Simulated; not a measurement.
# S2CuSc, PBE: a self-consistent calculation at fixed positions

Program: an electronic-structure code (development build), plane waves with its own PAW datasets. The cell is strained, with displaced atoms. It was generated, and needn't be a real material.

## Input

Lengths are in Å, energies in eV and positions fractional. Keys for the starting density, mixing and convergence are left out.

```yaml
crystal:
  lattice:
    - [1.788508, 3.217797, -0.040884]
    - [-1.917195, 3.292095, -0.044916]
    - [0.006587, -0.080914, 5.84348]
  atoms:
    - { symbol: S, position: [0.405556, 0.290666, 0.814357] }
    - { symbol: S, position: [0.696434, 0.651404, 0.237537] }
    - { symbol: Cu, position: [0.32707, 0.415672, 0.404371] }
    - { symbol: Sc, position: [0.038396, 0.033791, 0.973144] }
kpoints:
  mp_grid: { grid: [6, 6, 3], shift: [0.5, 0.5, 0.5] }
magnetization:
  spin_polarized: false
scf:
  occupations: { method: gaussian, width: 0.0275 }
  lower_state_search: "off"
hamiltonian:
  pseudopotentials: { kind: paw }
  xc: pbe
basis:
  ecutwfc: 420
```

## Result

- Free energy: -10569.1012 eV per cell, -2642.2753 eV per atom (its zero depends on the PAW datasets)
- Energy extrapolated to zero smearing: -10569.1012 eV per cell
- Valence electrons: 42
- k-points at the start of the run: 54
- Spin: not polarised

Electrons near each atom are the smooth valence density's integral over a sphere (radii in Å: S 1.32, Cu 1.40, Sc 1.40). The spheres may overlap, only waves up to 11 Å⁻¹ are summed, and the values aren't ionic charges.

| Atom | Electrons |
|---|---|
| S 1 | 5.69 |
| S 2 | 5.57 |
| Cu 3 | 18.66 |
| Sc 4 | 10.01 |

Long-wave Fourier components of the smooth valence density, as the integral over the cell of the density times exp(-iG·r), in electrons:

| h k l | d, Å | Re | Im |
|---|---|---|---|
| 0 0 1 | 5.842 | -3.12 | -8.74 |
| 0 1 0 | 3.275 | -8.98 | -9.58 |
| 1 1 0 | 3.252 | 2.59 | 12.5 |
| 1 0 0 | 3.165 | -3.94 | -13.6 |
| 0 0 2 | 2.921 | 6.84 | 17.0 |
| 0 1 -1 | 2.875 | 15.3 | -5.02 |
| 1 1 -1 | 2.875 | 1.12 | -15.5 |
| 0 1 1 | 2.839 | 15.8 | 12.6 |
| 1 1 1 | 2.809 | 9.81 | -11.6 |
| 1 0 -1 | 2.797 | 13.7 | 4.90 |
| 1 0 1 | 2.769 | 6.65 | 12.1 |
| 1 1 -2 | 2.203 | 16.6 | 1.93 |
| 0 1 -2 | 2.196 | -5.80 | 5.12 |
| 0 1 2 | 2.164 | 8.39 | -11.6 |

This state isn't known to be the ground state.
